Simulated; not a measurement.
# Nb2Ge4, PBE0: a self-consistent calculation at fixed positions

Program: an electronic-structure code (development build), plane waves with its own PAW datasets. The cell is a known structure type with other elements put in, at an estimated volume. It was generated, and needn't be a real material.

## Input

Lengths are in Å, energies in eV and positions fractional. Keys for the starting density, mixing and convergence are left out.

```yaml
crystal:
  lattice:
    - [0.0, 3.74599904, 3.74599904]
    - [3.74599904, 0.0, 3.74599904]
    - [3.74599904, 3.74599904, 0.0]
  atoms:
    - { symbol: Nb, position: [0.0, 0.0, 0.0], spin: 1.0 }
    - { symbol: Nb, position: [0.25, 0.25, 0.25], spin: -1.0 }
    - { symbol: Ge, position: [0.625, 0.625, 0.625] }
    - { symbol: Ge, position: [0.125, 0.625, 0.625] }
    - { symbol: Ge, position: [0.625, 0.625, 0.125] }
    - { symbol: Ge, position: [0.625, 0.125, 0.625] }
kpoints:
  mp_grid: { grid: [3, 3, 3], shift: [0, 0, 0] }
magnetization:
  spin_polarized: true
scf:
  occupations: { method: fermi_dirac }
hamiltonian:
  pseudopotentials: { kind: paw }
  xc: pbe0
basis:
  ecutwfc: 420
```

## Result

The hybrid ran on the mesh above. Its free energy and density were then corrected to a 4×4×4 mesh, by adding the change that a PBE run showed between the two meshes.

- Free energy: -26287.9959 eV per cell, -4381.3327 eV per atom (its zero depends on the PAW datasets)
- Valence electrons: 82
- k-points at the start of the run: 4
- Spin: collinear
- Total spin moment of the cell: about 0.0 μB

Electrons near each atom are the smooth valence density's integral over a sphere (radii in Å: Nb 1.40, Ge 1.40). The spheres may overlap, only waves up to 11 Å⁻¹ are summed, and the values aren't ionic charges. The spin moments are the program's own, from other spheres that don't overlap.

| Atom | Electrons | Spin moment, μB |
|---|---|---|
| Nb 1 | 11.22 | -0.60 |
| Nb 2 | 11.22 | 0.60 |
| Ge 3 | 13.16 | 0.00 |
| Ge 4 | 13.16 | 0.00 |
| Ge 5 | 13.16 | 0.00 |
| Ge 6 | 13.16 | 0.00 |

Long-wave Fourier components of the smooth valence density, as the integral over the cell of the density times exp(-iG·r), in electrons:

| h k l | d, Å | Re | Im |
|---|---|---|---|
| 0 1 0 | 4.325 | -6.93 | 6.93 |
| 1 0 0 | 4.325 | -6.93 | 6.93 |
| 0 0 1 | 4.325 | -6.93 | 6.93 |
| 1 1 1 | 4.325 | -6.93 | -6.93 |
| 1 -1 0 | 2.649 | 11.4 | 0.00 |
| 0 1 -1 | 2.649 | 11.4 | 0.00 |
| 1 0 -1 | 2.649 | 11.4 | 0.00 |
| 1 2 1 | 2.649 | 11.4 | 0.00 |
| 2 1 1 | 2.649 | 11.4 | 0.00 |
| 1 1 2 | 2.649 | 11.4 | 0.00 |
| 1 2 0 | 2.259 | 15.8 | 15.8 |
| 1 -1 1 | 2.259 | 15.8 | -15.8 |
| 1 -1 -1 | 2.259 | 15.8 | 15.8 |
| 2 1 0 | 2.259 | 15.8 | 15.8 |

This state isn't known to be the ground state. The atoms' spin moments are those before the correction to the finer mesh.
